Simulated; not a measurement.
# ReN6Rb2, r2SCAN: a self-consistent calculation at fixed positions

Program: an electronic-structure code (development build), plane waves with its own PAW datasets. The cell is a known structure type with other elements put in, at an estimated volume. It was generated, and needn't be a real material.

## Input

Lengths are in Å, energies in eV and positions fractional. Keys for the starting density, mixing and convergence are left out.

```yaml
crystal:
  lattice:
    - [2.880786, 4.989665, 0.0]
    - [-2.880786, 4.989665, 0.0]
    - [0.0, 0.0, 4.535823]
  atoms:
    - { symbol: Re, position: [0.0, 0.0, 0.0] }
    - { symbol: "N", position: [0.3151, 0.8425, 0.2231] }
    - { symbol: "N", position: [0.8424, 0.3151, 0.2231] }
    - { symbol: "N", position: [0.8425, 0.8424, 0.2231] }
    - { symbol: "N", position: [0.1576, 0.1575, 0.7769] }
    - { symbol: "N", position: [0.1575, 0.6849, 0.7769] }
    - { symbol: "N", position: [0.6849, 0.1576, 0.7769] }
    - { symbol: Rb, position: [0.3333, 0.3334, 0.2971] }
    - { symbol: Rb, position: [0.6667, 0.6666, 0.7029] }
kpoints:
  mp_grid: { grid: [4, 4, 4], shift: [0.0, 0.0, 0.0] }
magnetization:
  spin_polarized: false
scf:
  occupations: { method: methfessel_paxton, width: 0.0481 }
  lower_state_search: "off"
hamiltonian:
  pseudopotentials: { kind: paw }
  xc: r2scan
basis:
  ecutwfc: 500
```

## Result

- Free energy: -19730.0258 eV per cell, -2192.2251 eV per atom (its zero depends on the PAW datasets)
- Energy extrapolated to zero smearing: -19730.0262 eV per cell
- Valence electrons: 63
- k-points at the start of the run: 24
- Spin: not polarised

Electrons near each atom are the smooth valence density's integral over a sphere (radii in Å: Re 1.40, N 1.02, Rb 1.40). The spheres may overlap, only waves up to 11 Å⁻¹ are summed, and the values aren't ionic charges.

| Atom | Electrons |
|---|---|
| Re 1 | 15.50 |
| N 2 | 4.61 |
| N 3 | 4.61 |
| N 4 | 4.61 |
| N 5 | 4.61 |
| N 6 | 4.61 |
| N 7 | 4.61 |
| Rb 8 | 7.57 |
| Rb 9 | 7.57 |

Long-wave Fourier components of the smooth valence density, as its integral over the cell times exp(-iG·r), in electrons:

| h k l | d, Å | Re | Im |
|---|---|---|---|
| 0 1 0 | 4.990 | 11.0 | 0.00 |
| 1 1 0 | 4.990 | 11.1 | 0.00 |
| 1 0 0 | 4.990 | 11.1 | 0.00 |
| 0 0 1 | 4.536 | 11.6 | 0.00 |
| 0 1 1 | 3.356 | 8.73 | 0.00 |
| 0 1 -1 | 3.356 | 13.7 | 0.00 |
| 1 1 1 | 3.356 | 13.7 | 0.00 |
| 1 1 -1 | 3.356 | 8.72 | 0.00 |
| 1 0 1 | 3.356 | 8.72 | 0.00 |
| 1 0 -1 | 3.356 | 13.7 | 0.00 |
| 1 2 0 | 2.881 | 9.59 | -0.01 |
| 1 -1 0 | 2.881 | 9.59 | -0.01 |
| 2 1 0 | 2.881 | 9.59 | 0.01 |
| 0 2 0 | 2.495 | -4.76 | 0.00 |

This state isn't known to be the ground state.
